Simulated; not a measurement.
# Cs4H4, r2SCAN: a self-consistent calculation at fixed positions

Program: an electronic-structure code (development build), plane waves with its own PAW datasets. The cell is strained, with displaced atoms. It was generated, and needn't be a real material.

## Input

Lengths are in Å, energies in eV and positions fractional. Keys for the starting density, mixing and convergence are left out.

```yaml
crystal:
  lattice:
    - [-3.172469, -0.083549, 3.267264]
    - [2.95538, -6.147427, 3.217272]
    - [3.305082, 6.330032, 3.23278]
  atoms:
    - { symbol: Cs, position: [0.922304, 0.008471, 0.017708] }
    - { symbol: Cs, position: [0.032725, 0.481081, 0.501449] }
    - { symbol: Cs, position: [0.46544, 0.027369, 0.505666] }
    - { symbol: Cs, position: [0.531365, 0.495101, 0.982391] }
    - { symbol: H, position: [0.019338, 0.241012, 0.765792] }
    - { symbol: H, position: [0.097636, 0.76623, 0.243367] }
    - { symbol: H, position: [0.520294, 0.275965, 0.261912] }
    - { symbol: H, position: [0.482475, 0.734738, 0.72555] }
kpoints:
  mp_grid: { grid: [4, 3, 3], shift: [0.5, 0.0, 0.5] }
magnetization:
  spin_polarized: false
scf:
  occupations: { method: fermi_dirac }
  lower_state_search: "off"
hamiltonian:
  pseudopotentials: { kind: paw }
  xc: r2scan
basis:
  ecutwfc: 500
```

## Result

- Free energy: -22809.2794 eV per cell, -2851.1599 eV per atom (its zero depends on the PAW datasets)
- Energy extrapolated to zero smearing: -22809.2794 eV per cell
- Valence electrons: 40
- k-points at the start of the run: 18
- Spin: not polarised

Electrons near each atom are the smooth valence density's integral over a sphere (radii in Å: Cs 1.40, H 0.66). The spheres may overlap, only waves up to 11 Å⁻¹ are summed, and the values aren't ionic charges.

| Atom | Electrons |
|---|---|
| Cs 1 | 6.68 |
| Cs 2 | 6.69 |
| Cs 3 | 6.69 |
| Cs 4 | 6.69 |
| H 5 | 0.61 |
| H 6 | 0.60 |
| H 7 | 0.61 |
| H 8 | 0.60 |

Long-wave Fourier components of the smooth valence density, as its integral over the cell times exp(-iG·r), in electrons:

| h k l | d, Å | Re | Im |
|---|---|---|---|
| 0 0 1 | 7.434 | -0.20 | 0.31 |
| 0 1 0 | 7.145 | -0.19 | -2.63 |
| 0 1 -1 | 6.231 | 0.04 | 2.47 |
| 1 0 0 | 4.550 | -0.71 | 0.55 |
| 0 1 1 | 4.489 | 0.13 | -0.05 |
| 1 1 0 | 3.921 | 0.68 | 1.09 |
| 1 0 1 | 3.885 | -0.12 | 3.99 |
| 1 0 -1 | 3.876 | -0.01 | 5.66 |
| 0 1 -2 | 3.832 | -0.64 | 0.54 |
| 1 -1 0 | 3.759 | -0.48 | 1.10 |
| 1 1 -1 | 3.743 | 12.6 | 1.89 |
| 0 0 2 | 3.717 | 12.8 | -0.41 |
| 0 2 -1 | 3.712 | -0.42 | 0.11 |
| 1 -1 1 | 3.609 | 11.7 | 1.89 |

This state isn't known to be the ground state.
